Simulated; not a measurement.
# Y, PBE: a self-consistent calculation at fixed positions

Program: an electronic-structure code (development build), plane waves with its own PAW datasets. The system is an isolated atom, molecule or cluster in a periodic box.

## Input

Lengths are in Å, energies in eV and positions fractional. Keys for the starting density, mixing and convergence are left out.

```yaml
crystal:
  lattice:
    - [9.820177, 0.0, 0.0]
    - [0.0, 9.820177, 0.0]
    - [0.0, 0.0, 9.820177]
  atoms:
    - { symbol: "Y", position: [0.5, 0.5, 0.5], spin: 1.0 }
kpoints:
  mp_grid: { grid: [1, 1, 1], shift: [0.0, 0.0, 0.0] }
magnetization:
  spin_polarized: true
scf:
  occupations: { method: gaussian, width: 0.0497 }
hamiltonian:
  pseudopotentials: { kind: paw }
  xc: pbe
basis:
  ecutwfc: 420
```

## Result

- Free energy: -3844.5251 eV per cell, -3844.5251 eV per atom (its zero depends on the PAW datasets)
- Energy extrapolated to zero smearing: -3844.5251 eV per cell
- Valence electrons: 11
- k-points at the start of the run: 1 (the crystal's symmetry wasn't imposed)
- Spin: collinear
- Total spin moment of the cell: about 1.0 μB

Electrons near each atom are the smooth valence density's integral over a sphere (radii in Å: Y 1.40). The spheres may overlap, only waves up to 11 Å⁻¹ are summed, and the values aren't ionic charges. The spin moments are the program's own, from other spheres that don't overlap.

| Atom | Electrons | Spin moment, μB |
|---|---|---|
| Y 1 | 8.71 | 1.00 |

Long-wave Fourier components of the smooth valence density, as its integral over the cell times exp(-iG·r), in electrons:

| h k l | d, Å | Re | Im |
|---|---|---|---|
| 0 0 1 | 9.820 | -9.94 | 0.00 |
| 0 1 0 | 9.820 | -9.92 | 0.00 |
| 1 0 0 | 9.820 | -9.92 | 0.00 |
| 0 1 1 | 6.944 | 9.07 | 0.00 |
| 0 1 -1 | 6.944 | 9.07 | 0.00 |
| 1 0 1 | 6.944 | 9.07 | 0.00 |
| 1 0 -1 | 6.944 | 9.07 | 0.00 |
| 1 1 0 | 6.944 | 9.03 | 0.00 |
| 1 -1 0 | 6.944 | 9.03 | 0.00 |
| 1 1 1 | 5.670 | -8.34 | 0.00 |
| 1 1 -1 | 5.670 | -8.34 | 0.00 |
| 1 -1 1 | 5.670 | -8.34 | 0.00 |
| 1 -1 -1 | 5.670 | -8.34 | 0.00 |
| 0 0 2 | 4.910 | 7.85 | 0.00 |

This state isn't known to be the ground state.
